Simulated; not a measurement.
# Sb2Au2K4, PBEsol with spin-orbit coupling: a self-consistent calculation at fixed positions

Program: an electronic-structure code (development build), plane waves with its own PAW datasets. The cell is a known structure type with other elements put in, then strained and with its atoms displaced. It was generated, and needn't be a real material.

## Input

Lengths are in Å, energies in eV and positions fractional. Keys for the starting density, mixing and convergence are left out.

```yaml
crystal:
  lattice:
    - [5.037614, 4.182717, -0.149918]
    - [5.047468, -4.194808, 0.087562]
    - [0.039252, 0.183433, -6.437002]
  atoms:
    - { symbol: Sb, position: [0.212744, 0.79423, 0.745839] }
    - { symbol: Sb, position: [0.787663, 0.20892, 0.246835] }
    - { symbol: Au, position: [0.494868, 0.49989, 0.997566] }
    - { symbol: Au, position: [0.495344, 0.496138, 0.492848] }
    - { symbol: K, position: [0.651741, 0.979317, 0.752318] }
    - { symbol: K, position: [0.35263, 0.020301, 0.254279] }
    - { symbol: K, position: [0.986852, 0.650249, 0.254738] }
    - { symbol: K, position: [0.028398, 0.332089, 0.7417] }
kpoints:
  mp_grid: { grid: [3, 3, 3], shift: [0.0, 0.0, 0.5] }
magnetization:
  noncollinear: true
  spin_orbit: true
scf:
  occupations: { method: fermi_dirac }
hamiltonian:
  pseudopotentials: { kind: paw_fr }
  xc: pbesol
basis:
  ecutwfc: 420
```

## Result

- Free energy: -44975.7074 eV per cell, -5621.9634 eV per atom (its zero depends on the PAW datasets)
- Energy extrapolated to zero smearing: -44975.7064 eV per cell
- Valence electrons: 104
- k-points at the start of the run: 14
- Spin: spinor wavefunctions, with every site's spin moment under 0.01 μB

Electrons near each atom are the smooth valence density's integral over a sphere (radii in Å: Sb 1.40, Au 1.40, K 1.40). The spheres may overlap, only waves up to 11 Å⁻¹ are summed, and the values aren't ionic charges.

| Atom | Electrons |
|---|---|
| Sb 1 | 13.09 |
| Sb 2 | 13.09 |
| Au 3 | 17.66 |
| Au 4 | 17.71 |
| K 5 | 7.84 |
| K 6 | 7.84 |
| K 7 | 7.84 |
| K 8 | 7.83 |

Long-wave Fourier components of the smooth valence density, as the integral over the cell of the density times exp(-iG·r), in electrons:

| h k l | d, Å | Re | Im |
|---|---|---|---|
| 0 1 0 | 6.449 | -20.2 | -0.93 |
| 1 0 0 | 6.430 | -21.8 | -1.66 |
| 0 0 1 | 6.429 | -0.77 | -0.51 |
| 1 1 0 | 5.042 | 37.6 | 1.17 |
| 1 0 1 | 4.668 | 13.4 | 1.24 |
| 0 1 -1 | 4.637 | 13.4 | -1.30 |
| 0 1 1 | 4.473 | -12.9 | 1.31 |
| 1 0 -1 | 4.434 | -14.1 | 0.27 |
| 1 -1 0 | 4.184 | -1.96 | 1.02 |
| 1 1 1 | 3.992 | 1.57 | -0.23 |
| 1 1 -1 | 3.944 | -0.85 | 0.26 |
| 1 -1 1 | 3.601 | -10.3 | 1.60 |
| 1 -1 -1 | 3.419 | 10.5 | -0.26 |
| 0 2 0 | 3.224 | 14.7 | 0.48 |

This state isn't known to be the ground state.
